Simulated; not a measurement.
# MgSb, revPBE with spin-orbit coupling: a self-consistent calculation at fixed positions

Program: an electronic-structure code (development build), plane waves with its own PAW datasets. The cell is a known structure type with other elements put in, at an estimated volume. It was generated, and needn't be a real material.

## Input

Lengths are in Å, energies in eV and positions fractional. Keys for the starting density, mixing and convergence are left out.

```yaml
crystal:
  lattice:
    - [0.0, 2.838129, 2.838129]
    - [2.838129, 0.0, 2.838129]
    - [2.838129, 2.838129, 0.0]
  atoms:
    - { symbol: Mg, position: [0.0, 0.0, 0.0] }
    - { symbol: Sb, position: [0.5, 0.5, 0.5] }
kpoints:
  mp_grid: { grid: [6, 6, 6], shift: [0.0, 0.0, 0.0] }
magnetization:
  noncollinear: true
  spin_orbit: true
scf:
  occupations: { method: fermi_dirac }
hamiltonian:
  pseudopotentials: { kind: paw_fr }
  xc: revpbe
basis:
  ecutwfc: 420
```

## Result

- Free energy: -8419.0846 eV per cell, -4209.5423 eV per atom (its zero depends on the PAW datasets)
- Energy extrapolated to zero smearing: -8419.0667 eV per cell
- Valence electrons: 25
- k-points at the start of the run: 16
- Spin: spinor wavefunctions, with every site's spin moment under 0.01 μB

Electrons near each atom are the smooth valence density's integral over a sphere (radii in Å: Mg 1.40, Sb 1.40). The spheres may overlap, only waves up to 11 Å⁻¹ are summed, and the values aren't ionic charges.

| Atom | Electrons |
|---|---|
| Mg 1 | 9.01 |
| Sb 2 | 13.23 |

Long-wave Fourier components of the smooth valence density, as its integral over the cell times exp(-iG·r), in electrons:

| h k l | d, Å | Re | Im |
|---|---|---|---|
| 0 0 1 | 3.277 | -2.21 | 0.00 |
| 0 1 0 | 3.277 | -2.21 | 0.00 |
| 1 0 0 | 3.277 | -2.21 | 0.00 |
| 1 1 1 | 3.277 | -2.21 | 0.00 |
| 0 1 1 | 2.838 | 15.3 | 0.00 |
| 1 0 1 | 2.838 | 15.3 | 0.00 |
| 1 1 0 | 2.838 | 15.3 | 0.00 |
| 1 2 1 | 2.007 | 11.6 | 0.00 |
| 2 1 1 | 2.007 | 11.6 | 0.00 |
| 0 1 -1 | 2.007 | 11.6 | 0.00 |
| 1 0 -1 | 2.007 | 11.6 | 0.00 |
| 1 1 2 | 2.007 | 11.6 | 0.00 |
| 1 -1 0 | 2.007 | 11.6 | 0.00 |
| 1 2 2 | 1.712 | 0.41 | 0.00 |

This state isn't known to be the ground state.
